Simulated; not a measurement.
# O6CaPt2, a composed functional: a self-consistent calculation at fixed positions

Program: an electronic-structure code (development build), plane waves with its own PAW datasets. The cell is a crystal's, with a point defect. It was generated, and needn't be a real material.

## Input

Lengths are in Å, energies in eV and positions fractional. Keys for the starting density, mixing and convergence are left out.

```yaml
crystal:
  lattice:
    - [3.063306, -0.013225, 0.026233]
    - [1.552638, -4.953521, 0.061739]
    - [-0.061701, 0.072069, -7.340227]
  atoms:
    - { symbol: O, position: [0.926741, 0.154493, 0.743728] }
    - { symbol: O, position: [0.055426, 0.893007, 0.255286] }
    - { symbol: Ca, position: [0.807565, 0.433001, 0.240558] }
    - { symbol: O, position: [0.587062, 0.782853, 0.944672] }
    - { symbol: O, position: [0.344902, 0.239925, 0.408576] }
    - { symbol: O, position: [0.286128, 0.308142, 0.051656] }
    - { symbol: O, position: [0.584231, 0.71756, 0.52066] }
    - { symbol: Pt, position: [0.041875, 0.977858, 0.00554] }
    - { symbol: Pt, position: [0.972124, 0.989655, 0.51344] }
kpoints:
  mp_grid: { grid: [6, 4, 3], shift: [0.0, 0.0, 0.5] }
magnetization:
  spin_polarized: false
scf:
  occupations: { method: fermi_dirac }
  lower_state_search: "off"
hamiltonian:
  pseudopotentials: { kind: paw }
  xc: { exchange: r2scan, correlation: pbe }
basis:
  ecutwfc: 500
```

## Result

- Free energy: -30292.9142 eV per cell, -3365.8794 eV per atom (its zero depends on the PAW datasets)
- Energy extrapolated to zero smearing: -30292.8064 eV per cell
- Valence electrons: 82
- k-points at the start of the run: 38
- Spin: not polarised

Electrons near each atom are the smooth valence density's integral over a sphere (radii in Å: O 0.95, Ca 1.40, Pt 1.40). The spheres may overlap, only waves up to 11 Å⁻¹ are summed, and the values aren't ionic charges.

| Atom | Electrons |
|---|---|
| O 1 | 5.59 |
| O 2 | 5.80 |
| Ca 3 | 9.04 |
| O 4 | 5.84 |
| O 5 | 5.70 |
| O 6 | 5.68 |
| O 7 | 5.59 |
| Pt 8 | 17.75 |
| Pt 9 | 17.42 |

Long-wave Fourier components of the smooth valence density, as its integral over the cell times exp(-iG·r), in electrons:

| h k l | d, Å | Re | Im |
|---|---|---|---|
| 0 0 1 | 7.338 | 0.46 | -10.2 |
| 0 1 0 | 4.946 | 27.1 | -1.33 |
| 0 1 -1 | 4.139 | 1.48 | -6.16 |
| 0 1 1 | 4.065 | -2.88 | 6.65 |
| 0 0 2 | 3.669 | 22.5 | -0.37 |
| 0 1 -2 | 2.975 | 19.2 | 7.41 |
| 1 1 0 | 2.933 | 16.8 | -7.72 |
| 0 1 2 | 2.920 | 17.5 | 7.63 |
| 1 0 0 | 2.919 | 19.1 | 1.22 |
| 1 1 -1 | 2.744 | -2.95 | -4.07 |
| 1 0 -1 | 2.722 | 3.87 | -3.24 |
| 1 1 1 | 2.703 | -0.26 | -0.55 |
| 1 0 1 | 2.703 | -1.82 | -6.61 |
| 0 2 0 | 2.473 | 5.83 | 9.48 |

This state isn't known to be the ground state.
